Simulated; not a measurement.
# YPd2Sn, r2SCAN: a self-consistent calculation at fixed positions

Program: an electronic-structure code (development build), plane waves with its own PAW datasets. The cell matches entry 1523933 of the Crystallography Open Database, at 1.001 times its volume per atom.

## Input

Lengths are in Å, energies in eV and positions fractional. Keys for the starting density, mixing and convergence are left out.

```yaml
crystal:
  lattice:
    - [0.0, 3.36103986, 3.36103986]
    - [3.36103986, 0.0, 3.36103986]
    - [3.36103986, 3.36103986, 0.0]
  atoms:
    - { symbol: "Y", position: [0.5, 0.5, 0.5] }
    - { symbol: Pd, position: [0.25, 0.25, 0.25] }
    - { symbol: Pd, position: [0.75, 0.75, 0.75] }
    - { symbol: Sn, position: [0.0, 0.0, 0.0] }
kpoints:
  mp_grid: { grid: [5, 5, 5], shift: [0.0, 0.0, 0.0] }
magnetization:
  spin_polarized: true
scf:
  occupations: { method: fermi_dirac, width: 0.0174 }
hamiltonian:
  pseudopotentials: { kind: paw }
  xc: r2scan
basis:
  ecutwfc: 500
```

## Result

- Free energy: -23873.3989 eV per cell, -5968.3497 eV per atom (its zero depends on the PAW datasets)
- Energy extrapolated to zero smearing: -23873.3960 eV per cell
- Valence electrons: 61
- k-points at the start of the run: 10
- Spin: collinear, with every site's spin moment under 0.01 μB

Electrons near each atom are the smooth valence density's integral over a sphere (radii in Å: Y 1.40, Pd 1.40, Sn 1.40). The spheres may overlap, only waves up to 11 Å⁻¹ are summed, and the values aren't ionic charges.

| Atom | Electrons |
|---|---|
| Y 1 | 8.94 |
| Pd 2 | 17.38 |
| Pd 3 | 17.38 |
| Sn 4 | 12.31 |

Long-wave Fourier components of the smooth valence density, as its integral over the cell times exp(-iG·r), in electrons:

| h k l | d, Å | Re | Im |
|---|---|---|---|
| 0 0 1 | 3.881 | 3.12 | 0.00 |
| 0 1 0 | 3.881 | 3.12 | 0.00 |
| 1 0 0 | 3.881 | 3.12 | 0.00 |
| 1 1 1 | 3.881 | 3.12 | 0.00 |
| 0 1 1 | 3.361 | -10.6 | 0.00 |
| 1 0 1 | 3.361 | -10.6 | 0.00 |
| 1 1 0 | 3.361 | -10.6 | 0.00 |
| 1 2 1 | 2.377 | 28.9 | 0.00 |
| 2 1 1 | 2.377 | 28.9 | 0.00 |
| 1 1 2 | 2.377 | 28.9 | 0.00 |
| 1 -1 0 | 2.377 | 28.9 | 0.00 |
| 0 1 -1 | 2.377 | 28.9 | 0.00 |
| 1 0 -1 | 2.377 | 28.9 | 0.00 |
| 0 1 2 | 2.027 | 2.39 | 0.00 |

This state isn't known to be the ground state.
